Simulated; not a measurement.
# CsGaHSn, a composed functional: a self-consistent calculation at fixed positions

Program: an electronic-structure code (development build), plane waves with its own PAW datasets. The cell is a known structure type with other elements put in, then strained and with its atoms displaced. It was generated, and needn't be a real material.

## Input

Lengths are in Å, energies in eV and positions fractional. Keys for the starting density, mixing and convergence are left out.

```yaml
crystal:
  lattice:
    - [4.781993, -0.001442, -0.003135]
    - [-2.392246, 4.141436, 0.000594]
    - [-0.003643, -0.001306, 5.552773]
  atoms:
    - { symbol: Cs, position: [0.997549, 0.01551, 0.998586] }
    - { symbol: Ga, position: [0.670997, 0.348678, 0.537235] }
    - { symbol: H, position: [0.666108, 0.334173, 0.86507] }
    - { symbol: Sn, position: [0.325801, 0.676363, 0.435543] }
kpoints:
  mp_grid: { grid: [4, 4, 3], shift: [0.0, 0.0, 0.0] }
magnetization:
  spin_polarized: false
scf:
  occupations: { method: fermi_dirac, width: 0.0258 }
  lower_state_search: "off"
hamiltonian:
  pseudopotentials: { kind: paw }
  xc: { exchange: r2scan, correlation: pbesol }
basis:
  ecutwfc: 500
```

## Result

- Free energy: -15555.3938 eV per cell, -3888.8485 eV per atom (its zero depends on the PAW datasets)
- Energy extrapolated to zero smearing: -15555.3882 eV per cell
- Valence electrons: 37
- k-points at the start of the run: 26
- Spin: not polarised

Electrons near each atom are the smooth valence density's integral over a sphere (radii in Å: Cs 1.40, Ga 1.40, H 0.66, Sn 1.40). The spheres may overlap, only waves up to 11 Å⁻¹ are summed, and the values aren't ionic charges.

| Atom | Electrons |
|---|---|
| Cs 1 | 6.72 |
| Ga 2 | 11.94 |
| H 3 | 0.63 |
| Sn 4 | 12.20 |

Long-wave Fourier components of the smooth valence density, as its integral over the cell times exp(-iG·r), in electrons:

| h k l | d, Å | Re | Im |
|---|---|---|---|
| 0 0 1 | 5.553 | -15.0 | -1.20 |
| 1 -1 0 | 4.142 | -6.29 | -1.42 |
| 0 1 0 | 4.141 | -6.31 | -0.64 |
| 1 0 0 | 4.140 | -5.31 | 1.00 |
| 1 -1 -1 | 3.322 | 6.86 | 0.91 |
| 1 0 -1 | 3.321 | 17.1 | -0.74 |
| 0 1 -1 | 3.320 | 6.89 | -0.50 |
| 1 -1 1 | 3.319 | 17.5 | 2.59 |
| 0 1 1 | 3.319 | 17.8 | -0.50 |
| 1 0 1 | 3.317 | 5.90 | -0.16 |
| 0 0 2 | 2.776 | 15.5 | 2.47 |
| 1 -2 0 | 2.391 | 16.2 | 2.72 |
| 2 -1 0 | 2.391 | 16.3 | 1.53 |
| 1 1 0 | 2.390 | 16.3 | -1.19 |

This state isn't known to be the ground state.
